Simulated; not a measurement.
# In3Os12, PBE: a self-consistent calculation at fixed positions

Program: an electronic-structure code (development build), plane waves with its own PAW datasets. The cell is a known structure type with other elements put in, at an estimated volume. It was generated, and needn't be a real material.

## Input

Lengths are in Å, energies in eV and positions fractional. Keys for the starting density, mixing and convergence are left out.

```yaml
crystal:
  lattice:
    - [5.481043, 0.0, 0.0]
    - [2.740522, -9.25286, 0.0]
    - [0.976468, 0.0, -5.342917]
  atoms:
    - { symbol: In, position: [0.28855, 0.2735, 0.1911] }
    - { symbol: In, position: [0.56205, 0.7265, 0.1911] }
    - { symbol: Os, position: [0.2655, 0.0, 0.0048] }
    - { symbol: In, position: [0.7728, 0.0, 0.8505] }
    - { symbol: Os, position: [0.6177, 0.0, 0.3647] }
    - { symbol: Os, position: [0.8149, 0.2366, 0.0771] }
    - { symbol: Os, position: [0.0515, 0.7634, 0.0771] }
    - { symbol: Os, position: [0.4526, 0.2454, 0.6757] }
    - { symbol: Os, position: [0.698, 0.7546, 0.6757] }
    - { symbol: Os, position: [0.0236, 0.153, 0.5442] }
    - { symbol: Os, position: [0.1766, 0.847, 0.5442] }
    - { symbol: Os, position: [0.8379, 0.4672, 0.4379] }
    - { symbol: Os, position: [0.3051, 0.5328, 0.4379] }
    - { symbol: Os, position: [0.9929, 0.4924, 0.924] }
    - { symbol: Os, position: [0.4853, 0.5076, 0.924] }
kpoints:
  mp_grid: { grid: [4, 2, 4], shift: [0.5, 0.5, 0.0] }
magnetization:
  spin_polarized: false
scf:
  occupations: { method: fermi_dirac }
  lower_state_search: "off"
hamiltonian:
  pseudopotentials: { kind: paw }
  xc: pbe
basis:
  ecutwfc: 420
```

## Result

- Free energy: -153390.8239 eV per cell, -10226.0549 eV per atom (its zero depends on the PAW datasets)
- Energy extrapolated to zero smearing: -153390.4730 eV per cell
- Valence electrons: 231
- k-points at the start of the run: 16
- Spin: not polarised

Electrons near each atom are the smooth valence density's integral over a sphere (radii in Å: In 1.40, Os 1.40). The spheres may overlap, only waves up to 11 Å⁻¹ are summed, and the values aren't ionic charges.

| Atom | Electrons |
|---|---|
| In 1 | 11.83 |
| In 2 | 11.83 |
| Os 3 | 14.50 |
| In 4 | 11.99 |
| Os 5 | 14.51 |
| Os 6 | 14.55 |
| Os 7 | 14.55 |
| Os 8 | 14.51 |
| Os 9 | 14.51 |
| Os 10 | 14.57 |
| Os 11 | 14.57 |
| Os 12 | 14.54 |
| Os 13 | 14.54 |
| Os 14 | 14.61 |
| Os 15 | 14.61 |

Long-wave Fourier components of the smooth valence density, as its integral over the cell times exp(-iG·r), in electrons:

| h k l | d, Å | Re | Im |
|---|---|---|---|
| 0 1 0 | 9.253 | -0.19 | 0.00 |
| 0 0 1 | 5.343 | 3.61 | -0.95 |
| 1 0 0 | 5.176 | 0.39 | 0.96 |
| 1 1 0 | 5.176 | 0.39 | 0.96 |
| 0 1 1 | 4.627 | -2.58 | 2.58 |
| 0 1 -1 | 4.627 | -2.58 | -2.58 |
| 0 2 0 | 4.626 | 5.26 | 0.00 |
| 1 0 1 | 4.087 | -3.66 | 2.73 |
| 1 1 1 | 4.087 | -3.66 | 2.73 |
| 1 -1 0 | 4.060 | 2.75 | 2.88 |
| 1 2 0 | 4.060 | 2.75 | 2.88 |
| 0 2 1 | 3.498 | 1.52 | 5.23 |
| 0 2 -1 | 3.498 | 1.52 | -5.23 |
| 1 -1 1 | 3.466 | 4.85 | 4.94 |

This state isn't known to be the ground state.
